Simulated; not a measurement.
# C4Pd4, r2SCAN: a self-consistent calculation at fixed positions

Program: an electronic-structure code (development build), plane waves with its own PAW datasets. The cell is a known structure type with other elements put in, at an estimated volume. It was generated, and needn't be a real material.

## Input

Lengths are in Å, energies in eV and positions fractional. Keys for the starting density, mixing and convergence are left out.

```yaml
crystal:
  lattice:
    - [6.019102, 0.0, 0.0]
    - [0.0, 3.56254814, 0.0]
    - [0.0, 0.0, 4.61876319]
  atoms:
    - { symbol: C, position: [0.18376, 0.25, 0.63762] }
    - { symbol: C, position: [0.31624, 0.75, 0.13762] }
    - { symbol: C, position: [0.68376, 0.25, 0.86238] }
    - { symbol: C, position: [0.81624, 0.75, 0.36238] }
    - { symbol: Pd, position: [0.03735, 0.25, 0.13383] }
    - { symbol: Pd, position: [0.46265, 0.75, 0.63383] }
    - { symbol: Pd, position: [0.53735, 0.25, 0.36617] }
    - { symbol: Pd, position: [0.96265, 0.75, 0.86617] }
kpoints:
  mp_grid: { grid: [3, 5, 4], shift: [0.5, 0.5, 0.0] }
magnetization:
  spin_polarized: false
scf:
  occupations: { method: fermi_dirac, width: 0.0421 }
  lower_state_search: "off"
hamiltonian:
  pseudopotentials: { kind: paw }
  xc: r2scan
basis:
  ecutwfc: 500
```

## Result

- Free energy: -28929.0568 eV per cell, -3616.1321 eV per atom (its zero depends on the PAW datasets)
- Energy extrapolated to zero smearing: -28929.0379 eV per cell
- Valence electrons: 88
- k-points at the start of the run: 18
- Spin: not polarised

Electrons near each atom are the smooth valence density's integral over a sphere (radii in Å: C 1.06, Pd 1.40). The spheres may overlap, only waves up to 11 Å⁻¹ are summed, and the values aren't ionic charges.

| Atom | Electrons |
|---|---|
| C 1 | 3.25 |
| C 2 | 3.25 |
| C 3 | 3.25 |
| C 4 | 3.25 |
| Pd 5 | 17.74 |
| Pd 6 | 17.74 |
| Pd 7 | 17.74 |
| Pd 8 | 17.74 |

Long-wave Fourier components of the smooth valence density, as its integral over the cell times exp(-iG·r), in electrons:

| h k l | d, Å | Re | Im |
|---|---|---|---|
| 1 0 1 | 3.664 | 31.5 | 0.00 |
| 1 0 -1 | 3.664 | 31.5 | 0.00 |
| 2 0 0 | 3.010 | 35.5 | 0.00 |
| 0 1 1 | 2.821 | -26.6 | 0.00 |
| 0 1 -1 | 2.821 | 26.6 | 0.00 |
| 1 1 1 | 2.554 | -2.08 | 0.00 |
| 1 1 -1 | 2.554 | -2.08 | 0.00 |
| 1 -1 1 | 2.554 | 2.08 | 0.00 |
| 1 -1 -1 | 2.554 | 2.08 | 0.00 |
| 2 0 1 | 2.522 | -9.45 | 0.00 |
| 2 0 -1 | 2.522 | 9.45 | 0.00 |
| 0 0 2 | 2.309 | -4.67 | 0.00 |
| 2 1 0 | 2.299 | -20.4 | 0.00 |
| 2 -1 0 | 2.299 | 20.4 | 0.00 |

This state isn't known to be the ground state.
